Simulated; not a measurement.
# Zn4Zr2As3, r2SCAN: a self-consistent calculation at fixed positions

Program: an electronic-structure code (development build), plane waves with its own PAW datasets. The cell is a crystal's, with a point defect. It was generated, and needn't be a real material.

## Input

Lengths are in Å, energies in eV and positions fractional. Keys for the starting density, mixing and convergence are left out.

```yaml
crystal:
  lattice:
    - [6.262102, 3.642538, -0.005467]
    - [-2.093113, 3.65249, 0.001247]
    - [2.078739, 3.646659, 7.118626]
  atoms:
    - { symbol: Zn, position: [0.363829, 0.78874, 0.625447] }
    - { symbol: Zn, position: [0.875018, 0.177777, 0.657265] }
    - { symbol: Zn, position: [0.142495, 0.813553, 0.359464] }
    - { symbol: Zn, position: [0.709089, 0.363286, 0.334859] }
    - { symbol: Zr, position: [0.002611, 0.986259, 0.986871] }
    - { symbol: Zr, position: [0.464316, 0.465811, 0.975638] }
    - { symbol: As, position: [0.056644, 0.283296, 0.236396] }
    - { symbol: As, position: [0.454517, 0.209907, 0.726164] }
    - { symbol: As, position: [0.950218, 0.667992, 0.735472] }
kpoints:
  mp_grid: { grid: [3, 5, 3], shift: [0.0, 0.5, 0.0] }
magnetization:
  spin_polarized: false
scf:
  occupations: { method: fermi_dirac }
  lower_state_search: "off"
hamiltonian:
  pseudopotentials: { kind: paw }
  xc: r2scan
basis:
  ecutwfc: 500
```

## Result

- Free energy: -36285.0508 eV per cell, -4031.6723 eV per atom (its zero depends on the PAW datasets)
- Energy extrapolated to zero smearing: -36284.9510 eV per cell
- Valence electrons: 117
- k-points at the start of the run: 23
- Spin: not polarised

Electrons near each atom are the smooth valence density's integral over a sphere (radii in Å: Zn 1.40, Zr 1.40, As 1.40). The spheres may overlap, only waves up to 11 Å⁻¹ are summed, and the values aren't ionic charges.

| Atom | Electrons |
|---|---|
| Zn 1 | 11.20 |
| Zn 2 | 11.37 |
| Zn 3 | 11.24 |
| Zn 4 | 11.08 |
| Zr 5 | 9.76 |
| Zr 6 | 9.81 |
| As 7 | 14.38 |
| As 8 | 14.23 |
| As 9 | 14.30 |

Long-wave Fourier components of the smooth valence density, as its integral over the cell times exp(-iG·r), in electrons:

| h k l | d, Å | Re | Im |
|---|---|---|---|
| 0 0 1 | 7.121 | -8.33 | 15.0 |
| 1 0 0 | 6.461 | 17.4 | -5.27 |
| 1 0 1 | 6.453 | -2.72 | -15.8 |
| 0 1 1 | 4.038 | -12.1 | 1.72 |
| 0 1 0 | 4.036 | -1.12 | -11.4 |
| 1 0 -1 | 3.973 | 2.39 | 12.1 |
| 1 0 2 | 3.968 | -15.5 | -1.65 |
| 1 1 1 | 3.650 | -25.0 | -1.30 |
| 1 -1 0 | 3.630 | -6.90 | -14.6 |
| 2 0 1 | 3.622 | -27.4 | 16.2 |
| 0 0 2 | 3.560 | -29.2 | -4.49 |
| 1 1 0 | 3.248 | 22.7 | -1.05 |
| 1 1 2 | 3.248 | 14.1 | 8.08 |
| 1 -1 -1 | 3.235 | 15.5 | 6.21 |

This state isn't known to be the ground state.
